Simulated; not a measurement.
# Co3GdGa2, r2SCAN: a self-consistent calculation at fixed positions

Program: an electronic-structure code (development build), plane waves with its own PAW datasets. The cell is a known structure type with other elements put in, at an estimated volume. It was generated, and needn't be a real material.

## Input

Lengths are in Å, energies in eV and positions fractional. Keys for the starting density, mixing and convergence are left out.

```yaml
crystal:
  lattice:
    - [4.43270511, 7.67766748, 0.0]
    - [-4.43270511, 7.67766748, 0.0]
    - [0.0, 0.0, 4.08716213]
  atoms:
    - { symbol: Co, position: [0.5, 0.5, 0.5] }
    - { symbol: Co, position: [0.5, 0.0, 0.5] }
    - { symbol: Co, position: [0.0, 0.5, 0.5] }
    - { symbol: Gd, position: [0.0, 0.0, 0.0] }
    - { symbol: Ga, position: [0.3333, 0.3334, 0.0] }
    - { symbol: Ga, position: [0.6666, 0.6667, 0.0] }
kpoints:
  mp_grid: { grid: [3, 3, 5], shift: [0.0, 0.0, 0.0] }
magnetization:
  spin_polarized: false
scf:
  occupations: { method: fermi_dirac }
hamiltonian:
  pseudopotentials: { kind: paw }
  xc: r2scan
basis:
  ecutwfc: 500
```

## Result

- Free energy: -32296.1085 eV per cell, -5382.6847 eV per atom (its zero depends on the PAW datasets)
- Energy extrapolated to zero smearing: -32295.7149 eV per cell
- Valence electrons: 95
- k-points at the start of the run: 23 (the crystal's symmetry wasn't imposed)
- Spin: not polarised

Electrons near each atom are the smooth valence density's integral over a sphere (radii in Å: Co 1.39, Gd 1.40, Ga 1.40). The spheres may overlap, only waves up to 11 Å⁻¹ are summed, and the values aren't ionic charges.

| Atom | Electrons |
|---|---|
| Co 1 | 15.81 |
| Co 2 | 15.81 |
| Co 3 | 15.81 |
| Gd 4 | 15.69 |
| Ga 5 | 11.48 |
| Ga 6 | 11.48 |

Long-wave Fourier components of the smooth valence density, as its integral over the cell times exp(-iG·r), in electrons:

| h k l | d, Å | Re | Im |
|---|---|---|---|
| 0 1 0 | 7.678 | -12.3 | 0.00 |
| 1 0 0 | 7.678 | -12.3 | 0.00 |
| 1 1 0 | 7.678 | -12.3 | 0.00 |
| 1 -1 0 | 4.433 | 20.2 | 0.01 |
| 1 2 0 | 4.433 | 20.2 | -0.01 |
| 2 1 0 | 4.433 | 20.2 | 0.01 |
| 0 0 1 | 4.087 | -9.21 | 0.00 |
| 0 2 0 | 3.839 | 44.3 | 0.01 |
| 2 0 0 | 3.839 | 44.3 | -0.01 |
| 2 2 0 | 3.839 | 44.2 | 0.00 |
| 0 1 1 | 3.608 | 15.6 | 0.00 |
| 0 1 -1 | 3.608 | 15.6 | 0.00 |
| 1 0 1 | 3.608 | 15.6 | 0.00 |
| 1 0 -1 | 3.608 | 15.6 | 0.00 |

This state isn't known to be the ground state.
